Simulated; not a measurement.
# Pt8Eu2B2, a composed functional: a self-consistent calculation at fixed positions

Program: an electronic-structure code (development build), plane waves with its own PAW datasets. The cell matches entry 4334422 of the Crystallography Open Database, at 0.986 times its volume per atom.

## Input

Lengths are in Å, energies in eV and positions fractional. Keys for the starting density, mixing and convergence are left out.

```yaml
crystal:
  lattice:
    - [5.59086633, 0.0, 0.0]
    - [-2.79543316, 4.84182741, 0.0]
    - [0.0, 0.0, 7.40568063]
  atoms:
    - { symbol: Pt, position: [0.5, 0.0, 0.30512] }
    - { symbol: Pt, position: [0.5, 0.5, 0.30512] }
    - { symbol: Pt, position: [0.0, 0.5, 0.30512] }
    - { symbol: Pt, position: [0.0, 0.5, 0.69488] }
    - { symbol: Pt, position: [0.5, 0.5, 0.69488] }
    - { symbol: Pt, position: [0.5, 0.0, 0.69488] }
    - { symbol: Eu, position: [0.0, 0.0, 0.5] }
    - { symbol: Pt, position: [0.3333, 0.6667, 0.0] }
    - { symbol: Pt, position: [0.6666, 0.3333, 0.0] }
    - { symbol: Eu, position: [0.0, 0.0, 0.0] }
    - { symbol: B, position: [0.3333, 0.6667, 0.5] }
    - { symbol: B, position: [0.6666, 0.3333, 0.5] }
kpoints:
  mp_grid: { grid: [4, 4, 3], shift: [0.0, 0.0, 0.5] }
magnetization:
  spin_polarized: false
scf:
  occupations: { method: fermi_dirac }
  lower_state_search: "off"
hamiltonian:
  pseudopotentials: { kind: paw }
  xc: { exchange: { rpw86: 0.33, b88: 0.67 }, correlation: pbesol }
basis:
  ecutwfc: 420
```

## Result

- Free energy: -118678.8150 eV per cell, -9889.9013 eV per atom (its zero depends on the PAW datasets)
- Energy extrapolated to zero smearing: -118678.0804 eV per cell
- Valence electrons: 184
- k-points at the start of the run: 14
- Spin: not polarised

Electrons near each atom are the smooth valence density's integral over a sphere (radii in Å: Pt 1.40, Eu 1.40, B 1.15). The spheres may overlap, only waves up to 11 Å⁻¹ are summed, and the values aren't ionic charges.

| Atom | Electrons |
|---|---|
| Pt 1 | 17.22 |
| Pt 2 | 17.22 |
| Pt 3 | 17.22 |
| Pt 4 | 17.22 |
| Pt 5 | 17.22 |
| Pt 6 | 17.22 |
| Eu 7 | 14.78 |
| Pt 8 | 16.98 |
| Pt 9 | 16.98 |
| Eu 10 | 14.65 |
| B 11 | 3.31 |
| B 12 | 3.31 |

Long-wave Fourier components of the smooth valence density, as its integral over the cell times exp(-iG·r), in electrons:

| h k l | d, Å | Re | Im |
|---|---|---|---|
| 0 0 1 | 7.406 | -5.75 | 0.00 |
| 1 0 0 | 4.842 | -20.0 | -0.01 |
| 1 -1 0 | 4.842 | -20.0 | -0.01 |
| 0 1 0 | 4.842 | -19.9 | 0.00 |
| 1 -1 1 | 4.053 | -2.49 | 0.00 |
| 1 -1 -1 | 4.053 | -2.49 | 0.00 |
| 1 0 1 | 4.053 | -2.49 | 0.00 |
| 1 0 -1 | 4.053 | -2.49 | 0.00 |
| 0 1 1 | 4.053 | -2.48 | 0.00 |
| 0 1 -1 | 4.053 | -2.48 | 0.00 |
| 0 0 2 | 3.703 | -6.85 | 0.00 |
| 1 0 2 | 2.941 | 23.2 | 0.00 |
| 1 0 -2 | 2.941 | 23.2 | 0.00 |
| 1 -1 2 | 2.941 | 23.2 | 0.00 |

A later search on this cell and these settings reached a state 2.8 meV per atom lower, so the state above isn't the ground state.
